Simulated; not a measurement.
# Na2O6Fe4, r2SCAN: a self-consistent calculation at fixed positions

Program: an electronic-structure code (development build), plane waves with its own PAW datasets. The cell matches entry 1529899 of the Crystallography Open Database, at 0.976 times its volume per atom.

## Input

Lengths are in Å, energies in eV and positions fractional. Keys for the starting density, mixing and convergence are left out.

```yaml
crystal:
  lattice:
    - [1.51138181, 2.61779068, 0.0]
    - [4.53414544, -2.61779068, 0.0]
    - [0.0, 0.0, 7.71613242]
  atoms:
    - { symbol: Na, position: [0.0, 0.0, 0.5], spin: 0.0 }
    - { symbol: Na, position: [0.5, 0.5, 0.5], spin: 0.0 }
    - { symbol: O, position: [0.0, 0.33333, 0.665], spin: 0.0 }
    - { symbol: O, position: [0.5, 0.83333, 0.665], spin: 0.0 }
    - { symbol: O, position: [0.0, 0.66667, 0.335], spin: 0.0 }
    - { symbol: O, position: [0.5, 0.16667, 0.335], spin: 0.0 }
    - { symbol: O, position: [0.0, 0.0, 0.0], spin: 0.0 }
    - { symbol: O, position: [0.5, 0.5, 0.0], spin: 0.0 }
    - { symbol: Fe, position: [0.0, 0.33333, 0.1647], spin: 4.0 }
    - { symbol: Fe, position: [0.5, 0.83333, 0.1647], spin: 4.0 }
    - { symbol: Fe, position: [0.0, 0.66667, 0.8353], spin: 4.0 }
    - { symbol: Fe, position: [0.5, 0.16667, 0.8353], spin: 4.0 }
kpoints:
  mp_grid: { grid: [6, 4, 3], shift: [0.5, 0.0, 0.0] }
magnetization:
  spin_polarized: true
scf:
  occupations: { method: fermi_dirac, width: 0.0333 }
hamiltonian:
  pseudopotentials: { kind: paw }
  xc: r2scan
basis:
  ecutwfc: 500
```

## Result

- Free energy: -24333.4029 eV per cell, -2027.7836 eV per atom (its zero depends on the PAW datasets)
- Energy extrapolated to zero smearing: -24333.3975 eV per cell
- Valence electrons: 118
- k-points at the start of the run: 21
- Spin: collinear
- Total spin moment of the cell: about 18.0 μB

Electrons near each atom are the smooth valence density's integral over a sphere (radii in Å: Na 1.40, O 0.95, Fe 1.40). The spheres may overlap, only waves up to 11 Å⁻¹ are summed, and the values aren't ionic charges. The spin moments are the program's own, from other spheres that don't overlap.

| Atom | Electrons | Spin moment, μB |
|---|---|---|
| Na 1 | 9.01 | 0.01 |
| Na 2 | 9.01 | 0.01 |
| O 3 | 5.66 | 0.40 |
| O 4 | 5.66 | 0.40 |
| O 5 | 5.66 | 0.40 |
| O 6 | 5.66 | 0.40 |
| O 7 | 5.74 | 0.33 |
| O 8 | 5.74 | 0.33 |
| Fe 9 | 15.29 | 3.75 |
| Fe 10 | 15.29 | 3.75 |
| Fe 11 | 15.29 | 3.75 |
| Fe 12 | 15.29 | 3.75 |

Long-wave Fourier components of the smooth valence density, as its integral over the cell times exp(-iG·r), in electrons:

| h k l | d, Å | Re | Im |
|---|---|---|---|
| 0 0 1 | 7.716 | 13.1 | 0.00 |
| 0 0 2 | 3.858 | -9.26 | 0.00 |
| 1 1 0 | 2.618 | -8.18 | 0.00 |
| 1 -1 0 | 2.618 | -8.18 | 0.00 |
| 0 2 0 | 2.618 | -8.18 | 0.00 |
| 0 0 3 | 2.572 | -29.3 | 0.00 |
| 1 1 1 | 2.479 | -28.9 | 0.00 |
| 1 1 -1 | 2.479 | 7.38 | 0.00 |
| 1 -1 1 | 2.479 | 7.38 | 0.00 |
| 1 -1 -1 | 2.479 | -28.9 | 0.00 |
| 0 2 1 | 2.479 | 7.36 | 0.00 |
| 0 2 -1 | 2.479 | -28.9 | 0.00 |
| 1 1 2 | 2.166 | -7.74 | 0.00 |
| 1 1 -2 | 2.166 | 67.6 | 0.00 |

This state isn't known to be the ground state.
